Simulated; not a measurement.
# OCH4, r2SCAN: a self-consistent calculation at fixed positions

Program: an electronic-structure code (development build), plane waves with its own PAW datasets. The system is an isolated atom, molecule or cluster in a periodic box.

## Input

Lengths are in Å, energies in eV and positions fractional. Keys for the starting density, mixing and convergence are left out.

```yaml
crystal:
  lattice:
    - [12.669153, 0.0, 0.0]
    - [0.0, 12.823183, 0.0]
    - [0.0, 0.0, 13.651725]
  atoms:
    - { symbol: O, position: [0.56277188, 0.464288917, 0.552505175] }
    - { symbol: C, position: [0.497363383, 0.501858949, 0.473269136] }
    - { symbol: H, position: [0.520443602, 0.4319762, 0.594241033] }
    - { symbol: H, position: [0.43722812, 0.444300371, 0.456428233] }
    - { symbol: H, position: [0.455596133, 0.5680238, 0.496815507] }
    - { symbol: H, position: [0.542109475, 0.513769625, 0.405758967] }
kpoints:
  mp_grid: { grid: [1, 1, 1], shift: [0.0, 0.0, 0.0] }
magnetization:
  spin_polarized: false
scf:
  occupations: { method: fixed }
  lower_state_search: "off"
hamiltonian:
  pseudopotentials: { kind: paw }
  xc: r2scan
basis:
  ecutwfc: 500
```

## Result

- Free energy: -883.5966 eV per cell, -147.2661 eV per atom (its zero depends on the PAW datasets)
- Valence electrons: 14
- k-points at the start of the run: 1
- Spin: not polarised

Electrons near each atom are the smooth valence density's integral over a sphere (radii in Å: O 0.95, C 1.06, H 0.66). The spheres may overlap, only waves up to 11 Å⁻¹ are summed, and the values aren't ionic charges.

| Atom | Electrons |
|---|---|
| O 1 | 6.04 |
| C 2 | 4.75 |
| H 3 | 1.30 |
| H 4 | 0.90 |
| H 5 | 0.94 |
| H 6 | 0.88 |

Long-wave Fourier components of the smooth valence density, as its integral over the cell times exp(-iG·r), in electrons:

| h k l | d, Å | Re | Im |
|---|---|---|---|
| 0 0 1 | 13.652 | -13.0 | 1.00 |
| 0 1 0 | 12.823 | -13.3 | -1.50 |
| 1 0 0 | 12.669 | -13.0 | 2.09 |
| 0 1 1 | 9.347 | 12.9 | 0.43 |
| 0 1 -1 | 9.347 | 11.8 | 2.28 |
| 1 0 1 | 9.286 | 11.3 | -2.74 |
| 1 0 -1 | 9.286 | 12.9 | -1.03 |
| 1 1 0 | 9.012 | 12.9 | -0.67 |
| 1 -1 0 | 9.012 | 11.8 | -3.36 |
| 1 1 1 | 7.521 | -11.7 | 1.62 |
| 1 1 -1 | 7.521 | -12.3 | -0.42 |
| 1 -1 1 | 7.521 | -9.67 | 3.60 |
| 1 -1 -1 | 7.521 | -12.3 | 2.47 |
| 0 0 2 | 6.826 | 10.3 | -1.80 |

This state isn't known to be the ground state.
